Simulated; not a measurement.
# Ni2Se2Tl, B3LYP5: a self-consistent calculation at fixed positions

Program: an electronic-structure code (development build), plane waves with its own PAW datasets. The cell matches entry 1538748 of the Crystallography Open Database, at 1.019 times its volume per atom.

## Input

Lengths are in Å, energies in eV and positions fractional. Keys for the starting density, mixing and convergence are left out.

```yaml
crystal:
  lattice:
    - [0.0, 3.890074, 0.0]
    - [3.890074, 0.0, 0.0]
    - [1.945037, 1.945037, -6.746753]
  atoms:
    - { symbol: Ni, position: [0.75, 0.25, 0.5], spin: 2.0 }
    - { symbol: Ni, position: [0.25, 0.75, 0.5], spin: 2.0 }
    - { symbol: Se, position: [0.36, 0.36, 0.28] }
    - { symbol: Se, position: [0.64, 0.64, 0.72] }
    - { symbol: Tl, position: [0.0, 0.0, 0.0] }
kpoints:
  mp_grid: { grid: [5, 5, 3], shift: [0, 0, 0] }
magnetization:
  spin_polarized: true
scf:
  occupations: { method: fermi_dirac }
hamiltonian:
  pseudopotentials: { kind: paw }
  xc: b3lyp5
basis:
  ecutwfc: 420
```

## Result

- Free energy: -34087.7516 eV per cell, -6817.5503 eV per atom (its zero depends on the PAW datasets)
- Energy extrapolated to zero smearing: -34087.7424 eV per cell
- Valence electrons: 81
- k-points at the start of the run: 24
- Spin: collinear
- Total spin moment of the cell: about 3.0 μB

Electrons near each atom are the smooth valence density's integral over a sphere (radii in Å: Ni 1.38, Se 1.40, Tl 1.40). The spheres may overlap, only waves up to 11 Å⁻¹ are summed, and the values aren't ionic charges. The spin moments are the program's own, from other spheres that don't overlap.

| Atom | Electrons | Spin moment, μB |
|---|---|---|
| Ni 1 | 17.55 | 1.20 |
| Ni 2 | 17.56 | 1.17 |
| Se 3 | 15.19 | 0.19 |
| Se 4 | 15.18 | 0.19 |
| Tl 5 | 11.17 | 0.03 |

Long-wave Fourier components of the smooth valence density, as the integral over the cell of the density times exp(-iG·r), in electrons:

| h k l | d, Å | Re | Im |
|---|---|---|---|
| 0 0 1 | 6.747 | -28.0 | 0.00 |
| 0 1 0 | 3.738 | -7.33 | 0.01 |
| 0 1 1 | 3.738 | -7.34 | -0.01 |
| 1 0 0 | 3.738 | -7.34 | -0.02 |
| 1 0 1 | 3.738 | -7.34 | -0.01 |
| 0 0 2 | 3.373 | 14.6 | 0.00 |
| 0 1 2 | 2.942 | 25.6 | 0.01 |
| 0 1 -1 | 2.942 | 25.6 | -0.01 |
| 1 0 2 | 2.942 | 25.7 | 0.03 |
| 1 0 -1 | 2.942 | 25.7 | 0.04 |
| 1 1 1 | 2.751 | 0.85 | 0.03 |
| 1 -1 0 | 2.751 | 0.84 | 0.02 |
| 1 1 0 | 2.547 | 27.0 | -0.01 |
| 1 1 2 | 2.547 | 27.0 | -0.01 |

This state isn't known to be the ground state.
